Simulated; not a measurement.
# O3CrEr, PBE: a self-consistent calculation at fixed positions

Program: an electronic-structure code (development build), plane waves with its own PAW datasets. The cell is a known structure type with other elements put in, at an estimated volume. It was generated, and needn't be a real material.

## Input

Lengths are in Å, energies in eV and positions fractional. Keys for the starting density, mixing and convergence are left out.

```yaml
crystal:
  lattice:
    - [3.65458, 0.0, 0.0]
    - [0.0, 3.65458, 0.0]
    - [0.0, 0.0, 3.65458]
  atoms:
    - { symbol: O, position: [0.5, 0.5, 0.0] }
    - { symbol: O, position: [0.0, 0.5, 0.5] }
    - { symbol: O, position: [0.5, 0.0, 0.5] }
    - { symbol: Cr, position: [0.5, 0.5, 0.5], spin: 3, spin_axis: [0.0, 0.0, 1.0] }
    - { symbol: Er, position: [0.0, 0.0, 0.0], spin: -3, spin_axis: [0.0, 0.0, 1.0] }
kpoints:
  mp_grid: { grid: [5, 5, 5], shift: [0.0, 0.0, 0.0] }
magnetization:
  noncollinear: true
  spin_orbit: false
scf:
  occupations: { method: fermi_dirac }
hamiltonian:
  pseudopotentials: { kind: paw }
  xc: pbe
basis:
  ecutwfc: 420
```

## Result

- Free energy: -17171.8004 eV per cell, -3434.3601 eV per atom (its zero depends on the PAW datasets)
- Energy extrapolated to zero smearing: -17171.7209 eV per cell
- Valence electrons: 54
- k-points at the start of the run: 125 (the crystal's symmetry wasn't imposed)
- Spin: spinor wavefunctions
- Total spin moment of the cell: about (0.0, 0.0, -0.1) μB

Electrons near each atom are the smooth valence density's integral over a sphere (radii in Å: O 0.95, Cr 1.40, Er 1.40). The spheres may overlap, only waves up to 11 Å⁻¹ are summed, and the values aren't ionic charges. The spin moments are the program's own, under a smooth weight round each atom that overlaps its neighbours', so an atom can show some of a neighbour's spin and they needn't add up to the total.

| Atom | Electrons | Spin moment (x, y, z), μB |
|---|---|---|
| O 1 | 5.85 | 0.00, 0.00, 0.36 |
| O 2 | 5.85 | 0.00, 0.00, 0.36 |
| O 3 | 5.85 | 0.00, 0.00, 0.36 |
| Cr 4 | 15.89 | 0.00, 0.00, 1.98 |
| Er 5 | 19.91 | 0.00, 0.00, -2.43 |

Long-wave Fourier components of the smooth valence density, as the integral over the cell of the density times exp(-iG·r), in electrons:

| h k l | d, Å | Re | Im |
|---|---|---|---|
| 0 0 1 | 3.655 | 0.83 | 0.00 |
| 0 1 0 | 3.655 | 0.83 | 0.00 |
| 1 0 0 | 3.655 | 0.83 | 0.00 |
| 0 1 1 | 2.584 | 17.4 | 0.00 |
| 0 1 -1 | 2.584 | 17.4 | 0.00 |
| 1 0 1 | 2.584 | 17.4 | 0.00 |
| 1 0 -1 | 2.584 | 17.4 | 0.00 |
| 1 1 0 | 2.584 | 17.4 | 0.00 |
| 1 -1 0 | 2.584 | 17.4 | 0.00 |
| 1 1 1 | 2.110 | 13.7 | 0.00 |
| 1 1 -1 | 2.110 | 13.7 | 0.00 |
| 1 -1 1 | 2.110 | 13.7 | 0.00 |
| 1 -1 -1 | 2.110 | 13.7 | 0.00 |
| 0 0 2 | 1.827 | 23.0 | 0.00 |

This state isn't known to be the ground state. An open f shell has many self-consistent states, and a run often ends in a higher one.
